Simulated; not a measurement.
# MoLuBa2O6, PBE +U with spin-orbit coupling: a self-consistent calculation at fixed positions

Program: an electronic-structure code (development build), plane waves with its own PAW datasets. The cell is a known structure type with other elements put in, at an estimated volume. It was generated, and needn't be a real material.

## Input

Lengths are in Å, energies in eV and positions fractional. Keys for the starting density, mixing and convergence are left out.

```yaml
crystal:
  lattice:
    - [0.0, 4.14346601, 4.14346601]
    - [4.14346601, 0.0, 4.14346601]
    - [4.14346601, 4.14346601, 0.0]
  atoms:
    - { symbol: Mo, position: [0.0, 0.0, 0.0] }
    - { symbol: Lu, position: [0.5, 0.5, 0.5] }
    - { symbol: Ba, position: [0.25, 0.25, 0.25] }
    - { symbol: Ba, position: [0.75, 0.75, 0.75] }
    - { symbol: O, position: [0.765478225, 0.234521775, 0.234521775] }
    - { symbol: O, position: [0.234521775, 0.765478225, 0.765478225] }
    - { symbol: O, position: [0.234521775, 0.765478225, 0.234521775] }
    - { symbol: O, position: [0.765478225, 0.234521775, 0.765478225] }
    - { symbol: O, position: [0.234521775, 0.234521775, 0.765478225] }
    - { symbol: O, position: [0.765478225, 0.765478225, 0.234521775] }
kpoints:
  mp_grid: { grid: [4, 4, 4], shift: [0.0, 0.0, 0.0] }
magnetization:
  noncollinear: true
  spin_orbit: true
scf:
  occupations: { method: fermi_dirac }
hamiltonian:
  pseudopotentials: { kind: paw_fr }
  xc: pbe
  hubbard:
    projectors: all-electron-ortho-atomic
    sites: [{ species: Mo, l: d, u_eff: 2.72 }]
basis:
  ecutwfc: 420
```

## Result

- Free energy: -35029.8290 eV per cell, -3502.9829 eV per atom (its zero depends on the PAW datasets)
- Energy extrapolated to zero smearing: -35029.7680 eV per cell
- Valence electrons: 95
- k-points at the start of the run: 8
- Spin: spinor wavefunctions, with every site's spin moment under 0.01 μB

Electrons near each atom are the smooth valence density's integral over a sphere (radii in Å: Mo 1.40, Lu 1.40, Ba 1.40, O 0.95). The spheres may overlap, only waves up to 11 Å⁻¹ are summed, and the values aren't ionic charges.

| Atom | Electrons |
|---|---|
| Mo 1 | 13.63 |
| Lu 2 | 23.26 |
| Ba 3 | 7.38 |
| Ba 4 | 7.38 |
| O 5 | 5.73 |
| O 6 | 5.73 |
| O 7 | 5.73 |
| O 8 | 5.73 |
| O 9 | 5.73 |
| O 10 | 5.73 |

Eigenvalues of the Hubbard occupation matrices (spin and orbital together):

- Mo 1 4d: 0.38 0.38 0.39 0.39 0.39 0.39 0.47 0.47 0.47 0.47

Long-wave Fourier components of the smooth valence density, as its integral over the cell times exp(-iG·r), in electrons:

| h k l | d, Å | Re | Im |
|---|---|---|---|
| 0 0 1 | 4.785 | -7.27 | 0.00 |
| 0 1 0 | 4.785 | -7.27 | 0.00 |
| 1 0 0 | 4.785 | -7.27 | 0.00 |
| 1 1 1 | 4.785 | -7.27 | 0.00 |
| 0 1 1 | 4.144 | 29.6 | 0.00 |
| 1 0 1 | 4.144 | 29.6 | 0.00 |
| 1 1 0 | 4.144 | 29.6 | 0.00 |
| 0 1 -1 | 2.930 | 22.3 | 0.00 |
| 1 0 -1 | 2.930 | 22.3 | 0.00 |
| 1 1 2 | 2.930 | 22.3 | 0.00 |
| 1 -1 0 | 2.930 | 22.3 | 0.00 |
| 1 2 1 | 2.930 | 22.3 | 0.00 |
| 2 1 1 | 2.930 | 22.3 | 0.00 |
| 0 1 2 | 2.499 | -9.94 | 0.00 |

A later search on this cell and these settings reached a state 16 meV per atom lower, so the state above isn't the ground state.
